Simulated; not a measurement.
# Al8Eu4, PBE +U: a self-consistent calculation at fixed positions

Program: an electronic-structure code (development build), plane waves with its own PAW datasets. The cell matches entry 1539593 of the Crystallography Open Database, at 1.000 times its volume per atom.

## Input

Lengths are in Å, energies in eV and positions fractional. Keys for the starting density, mixing and convergence are left out.

```yaml
crystal:
  lattice:
    - [0.0, 4.06453871, 4.06453871]
    - [8.12907742, 0.0, 8.12907742]
    - [4.06453871, 4.06453871, 0.0]
  atoms:
    - { symbol: Al, position: [0.625, 0.3125, 0.625], spin: 0.0 }
    - { symbol: Al, position: [0.625, 0.8125, 0.625], spin: 0.0 }
    - { symbol: Al, position: [0.125, 0.3125, 0.625], spin: 0.0 }
    - { symbol: Al, position: [0.125, 0.8125, 0.625], spin: 0.0 }
    - { symbol: Al, position: [0.625, 0.3125, 0.125], spin: 0.0 }
    - { symbol: Al, position: [0.625, 0.8125, 0.125], spin: 0.0 }
    - { symbol: Al, position: [0.625, 0.0625, 0.625], spin: 0.0 }
    - { symbol: Al, position: [0.625, 0.5625, 0.625], spin: 0.0 }
    - { symbol: Eu, position: [0.0, 0.0, 0.0], spin: 7.0 }
    - { symbol: Eu, position: [0.0, 0.5, 0.0], spin: -7.0 }
    - { symbol: Eu, position: [0.25, 0.125, 0.25], spin: 7.0 }
    - { symbol: Eu, position: [0.25, 0.625, 0.25], spin: -7.0 }
kpoints:
  mp_grid: { grid: [4, 2, 4], shift: [0.0, 0.0, 0.0] }
magnetization:
  spin_polarized: true
scf:
  occupations: { method: fermi_dirac, width: 0.0521 }
hamiltonian:
  pseudopotentials: { kind: paw }
  xc: pbe
  hubbard:
    projectors: all-electron-ortho-atomic
    sites: [{ species: Eu, l: f, u_eff: 2.79 }]
basis:
  ecutwfc: 420
```

## Result

- Free energy: -39369.8775 eV per cell, -3280.8231 eV per atom (its zero depends on the PAW datasets)
- Energy extrapolated to zero smearing: -39369.8378 eV per cell
- Valence electrons: 92
- k-points at the start of the run: 8
- Spin: collinear
- Total spin moment of the cell: about 0.0 μB

Electrons near each atom are the smooth valence density's integral over a sphere (radii in Å: Al 1.40, Eu 1.40). The spheres may overlap, only waves up to 11 Å⁻¹ are summed, and the values aren't ionic charges. The spin moments are the program's own, from other spheres that don't overlap.

| Atom | Electrons | Spin moment, μB |
|---|---|---|
| Al 1 | 2.02 | 0.00 |
| Al 2 | 2.02 | 0.00 |
| Al 3 | 2.02 | 0.00 |
| Al 4 | 2.02 | 0.00 |
| Al 5 | 2.02 | 0.00 |
| Al 6 | 2.02 | 0.00 |
| Al 7 | 2.02 | -0.01 |
| Al 8 | 2.02 | 0.01 |
| Eu 9 | 14.90 | 6.89 |
| Eu 10 | 14.90 | -6.89 |
| Eu 11 | 14.90 | 6.89 |
| Eu 12 | 14.90 | -6.89 |

Long-wave Fourier components of the smooth valence density, as its integral over the cell times exp(-iG·r), in electrons:

| h k l | d, Å | Re | Im |
|---|---|---|---|
| 0 0 1 | 4.693 | 21.7 | -21.7 |
| 0 2 0 | 4.693 | 21.7 | -21.7 |
| 1 0 0 | 4.693 | 21.7 | -21.7 |
| 1 2 1 | 4.693 | 21.7 | 21.7 |
| 0 2 -1 | 2.874 | 37.4 | 0.00 |
| 1 0 -1 | 2.874 | 37.4 | 0.00 |
| 1 2 2 | 2.874 | 37.4 | 0.00 |
| 1 4 1 | 2.874 | 37.4 | 0.00 |
| 1 -2 0 | 2.874 | 37.4 | 0.00 |
| 2 2 1 | 2.874 | 37.4 | 0.00 |
| 0 2 2 | 2.451 | 16.2 | 16.2 |
| 0 4 1 | 2.451 | 16.2 | 16.2 |
| 1 0 2 | 2.451 | 16.2 | 16.2 |
| 1 2 -1 | 2.451 | 16.2 | -16.2 |

This state isn't known to be the ground state.
